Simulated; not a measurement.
# Sn2As4Zn2, a composed functional: a self-consistent calculation at fixed positions

Program: an electronic-structure code (development build), plane waves with its own PAW datasets. The cell is a crystal's, with a point defect. It was generated, and needn't be a real material.

## Input

Lengths are in Å, energies in eV and positions fractional. Keys for the starting density, mixing and convergence are left out.

```yaml
crystal:
  lattice:
    - [0.04331, 6.03371, 0.036195]
    - [5.806384, 0.04331, 0.03556]
    - [2.889287, 3.002314, -5.956462]
  atoms:
    - { symbol: Sn, position: [0.523648, 0.48033, 0.008714] }
    - { symbol: As, position: [0.278778, 0.781702, 0.502655] }
    - { symbol: As, position: [0.317815, 0.340269, 0.768539] }
    - { symbol: As, position: [0.686097, 0.165632, 0.254279] }
    - { symbol: Sn, position: [0.897935, 0.947302, 0.691226] }
    - { symbol: As, position: [0.117325, 0.602759, 0.273866] }
    - { symbol: Zn, position: [0.019169, 0.006123, 0.003239] }
    - { symbol: Zn, position: [0.745439, 0.249798, 0.556578] }
kpoints:
  mp_grid: { grid: [4, 4, 3], shift: [0.0, 0.0, 0.0] }
magnetization:
  spin_polarized: false
scf:
  occupations: { method: methfessel_paxton, width: 0.0739 }
  lower_state_search: "off"
hamiltonian:
  pseudopotentials: { kind: paw }
  xc: { exchange: { pbe: 0.13, b88: 0.87 }, correlation: lyp }
basis:
  ecutwfc: 420
```

## Result

- Free energy: -38189.4298 eV per cell, -4773.6787 eV per atom (its zero depends on the PAW datasets)
- Energy extrapolated to zero smearing: -38189.4297 eV per cell
- Valence electrons: 112
- k-points at the start of the run: 26
- Spin: not polarised

Electrons near each atom are the smooth valence density's integral over a sphere (radii in Å: Sn 1.40, As 1.40, Zn 1.40). The spheres may overlap, only waves up to 11 Å⁻¹ are summed, and the values aren't ionic charges.

| Atom | Electrons |
|---|---|
| Sn 1 | 12.29 |
| As 2 | 13.93 |
| As 3 | 14.11 |
| As 4 | 14.05 |
| Sn 5 | 12.66 |
| As 6 | 13.96 |
| Zn 7 | 11.42 |
| Zn 8 | 11.80 |

Long-wave Fourier components of the smooth valence density, as its integral over the cell times exp(-iG·r), in electrons:

| h k l | d, Å | Re | Im |
|---|---|---|---|
| 0 0 1 | 5.992 | -5.83 | 0.93 |
| 1 0 0 | 5.415 | 4.89 | -3.50 |
| 1 0 1 | 5.363 | 1.82 | -0.52 |
| 0 1 0 | 5.249 | 1.82 | -10.2 |
| 0 1 1 | 5.200 | 0.63 | -0.73 |
| 1 1 1 | 4.214 | 0.25 | -4.78 |
| 1 -1 0 | 4.153 | -4.19 | 3.45 |
| 1 1 0 | 3.475 | 41.1 | 31.0 |
| 1 1 2 | 3.420 | 31.5 | -51.5 |
| 1 -1 1 | 3.414 | 35.2 | 32.6 |
| 1 -1 -1 | 3.413 | 38.8 | -40.0 |
| 1 0 -1 | 3.349 | -6.49 | 1.36 |
| 1 0 2 | 3.312 | 6.70 | -3.73 |
| 0 1 -1 | 3.309 | -10.8 | -11.8 |

This state isn't known to be the ground state.
